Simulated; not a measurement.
# Mg2C2O6, PBE: a self-consistent calculation at fixed positions

Program: an electronic-structure code (development build), plane waves with its own PAW datasets. The cell is strained, with displaced atoms. It was generated, and needn't be a real material.

## Input

Lengths are in Å, energies in eV and positions fractional. Keys for the starting density, mixing and convergence are left out.

```yaml
crystal:
  lattice:
    - [2.330515, 4.034013, 0.006718]
    - [-2.299156, 4.015907, -0.004015]
    - [0.001142, -2.681621, 5.002847]
  atoms:
    - { symbol: Mg, position: [0.005542, 0.010081, 0.004997] }
    - { symbol: Mg, position: [0.499083, 0.502095, 0.483091] }
    - { symbol: C, position: [0.24983, 0.257388, 0.758117] }
    - { symbol: C, position: [0.744759, 0.781153, 0.248773] }
    - { symbol: O, position: [0.549306, 0.960143, 0.751453] }
    - { symbol: O, position: [0.245552, 0.51645, 0.745974] }
    - { symbol: O, position: [0.979529, 0.242904, 0.769645] }
    - { symbol: O, position: [0.458438, 0.049134, 0.259581] }
    - { symbol: O, position: [0.74273, 0.459352, 0.231571] }
    - { symbol: O, position: [0.037294, 0.738578, 0.237537] }
kpoints:
  mp_grid: { grid: [5, 5, 4], shift: [0.5, 0.0, 0.0] }
magnetization:
  spin_polarized: false
scf:
  occupations: { method: fermi_dirac }
  lower_state_search: "off"
hamiltonian:
  pseudopotentials: { kind: paw }
  xc: pbe
basis:
  ecutwfc: 420
```

## Result

- Free energy: -7758.5288 eV per cell, -775.8529 eV per atom (its zero depends on the PAW datasets)
- Energy extrapolated to zero smearing: -7758.5288 eV per cell
- Valence electrons: 64
- k-points at the start of the run: 51
- Spin: not polarised

Electrons near each atom are the smooth valence density's integral over a sphere (radii in Å: Mg 1.40, C 1.06, O 0.95). The spheres may overlap, only waves up to 11 Å⁻¹ are summed, and the values aren't ionic charges.

| Atom | Electrons |
|---|---|
| Mg 1 | 9.74 |
| Mg 2 | 9.49 |
| C 3 | 5.79 |
| C 4 | 5.35 |
| O 5 | 5.89 |
| O 6 | 6.09 |
| O 7 | 5.96 |
| O 8 | 6.00 |
| O 9 | 5.83 |
| O 10 | 5.98 |

Long-wave Fourier components of the smooth valence density, as its integral over the cell times exp(-iG·r), in electrons:

| h k l | d, Å | Re | Im |
|---|---|---|---|
| 0 0 1 | 5.004 | 1.56 | -1.06 |
| 1 0 0 | 3.893 | 0.06 | -0.54 |
| 1 1 -1 | 3.887 | 0.22 | 0.60 |
| 0 1 0 | 3.861 | 0.00 | -1.53 |
| 1 1 0 | 3.548 | 4.15 | 0.35 |
| 1 0 -1 | 3.542 | 6.40 | -0.65 |
| 0 1 -1 | 3.535 | 4.54 | -1.57 |
| 1 0 1 | 2.751 | 22.7 | 1.40 |
| 1 1 -2 | 2.744 | 21.5 | -1.94 |
| 0 1 1 | 2.732 | 20.9 | -0.32 |
| 0 0 2 | 2.502 | -13.5 | 0.93 |
| 1 1 1 | 2.407 | 0.54 | -3.00 |
| 0 1 -2 | 2.405 | -1.45 | 0.55 |
| 1 0 -2 | 2.402 | -0.48 | 1.98 |

This state isn't known to be the ground state.
